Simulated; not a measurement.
# Tl2Gd4, PBE +U: a self-consistent calculation at fixed positions

Program: an electronic-structure code (development build), plane waves with its own PAW datasets. The cell matches entry 1522647 of the Crystallography Open Database, at 1.012 times its volume per atom.

## Input

Lengths are in Å, energies in eV and positions fractional. Keys for the starting density, mixing and convergence are left out.

```yaml
crystal:
  lattice:
    - [5.42084493, 0.0, 0.0]
    - [-2.71042246, 4.69458826, 0.0]
    - [0.0, 0.0, 6.76225052]
  atoms:
    - { symbol: Tl, position: [0.3333, 0.6667, 0.25] }
    - { symbol: Tl, position: [0.6666, 0.3333, 0.75] }
    - { symbol: Gd, position: [0.3333, 0.6667, 0.75] }
    - { symbol: Gd, position: [0.6666, 0.3333, 0.25] }
    - { symbol: Gd, position: [0.0, 0.0, 0.0] }
    - { symbol: Gd, position: [0.0, 0.0, 0.5] }
kpoints:
  mp_grid: { grid: [4, 4, 3], shift: [0.0, 0.0, 0.0] }
magnetization:
  spin_polarized: true
scf:
  occupations: { method: fermi_dirac }
hamiltonian:
  pseudopotentials: { kind: paw }
  xc: pbe
  hubbard:
    projectors: all-electron-ortho-atomic
    sites: [{ species: Gd, l: f, u_eff: 5.55 }]
basis:
  ecutwfc: 420
```

## Result

- Free energy: -60218.5469 eV per cell, -10036.4245 eV per atom (its zero depends on the PAW datasets)
- Energy extrapolated to zero smearing: -60218.4534 eV per cell
- Valence electrons: 98
- k-points at the start of the run: 14
- Spin: collinear
- Total spin moment of the cell: about 30.6 μB

Electrons near each atom are the smooth valence density's integral over a sphere (radii in Å: Tl 1.40, Gd 1.40). The spheres may overlap, only waves up to 11 Å⁻¹ are summed, and the values aren't ionic charges. The spin moments are the program's own, from other spheres that don't overlap.

| Atom | Electrons | Spin moment, μB |
|---|---|---|
| Tl 1 | 11.44 | -0.04 |
| Tl 2 | 11.44 | -0.04 |
| Gd 3 | 15.70 | 7.26 |
| Gd 4 | 15.70 | 7.26 |
| Gd 5 | 15.71 | 7.49 |
| Gd 6 | 15.71 | 7.49 |

Long-wave Fourier components of the smooth valence density, as its integral over the cell times exp(-iG·r), in electrons:

| h k l | d, Å | Re | Im |
|---|---|---|---|
| 1 0 0 | 4.695 | 3.98 | -0.01 |
| 1 -1 0 | 4.695 | 3.98 | -0.01 |
| 0 1 0 | 4.695 | 3.99 | 0.00 |
| 1 0 1 | 3.856 | 6.43 | 0.00 |
| 1 0 -1 | 3.856 | -6.43 | 0.00 |
| 1 -1 1 | 3.856 | -6.43 | 0.00 |
| 1 -1 -1 | 3.856 | 6.43 | 0.00 |
| 0 1 1 | 3.856 | -6.43 | 0.00 |
| 0 1 -1 | 3.856 | 6.43 | 0.00 |
| 0 0 2 | 3.381 | -15.7 | 0.00 |
| 1 0 2 | 2.744 | 34.7 | 0.00 |
| 1 0 -2 | 2.744 | 34.7 | 0.00 |
| 1 -1 2 | 2.744 | 34.7 | 0.00 |
| 1 -1 -2 | 2.744 | 34.7 | 0.00 |

This state isn't known to be the ground state.
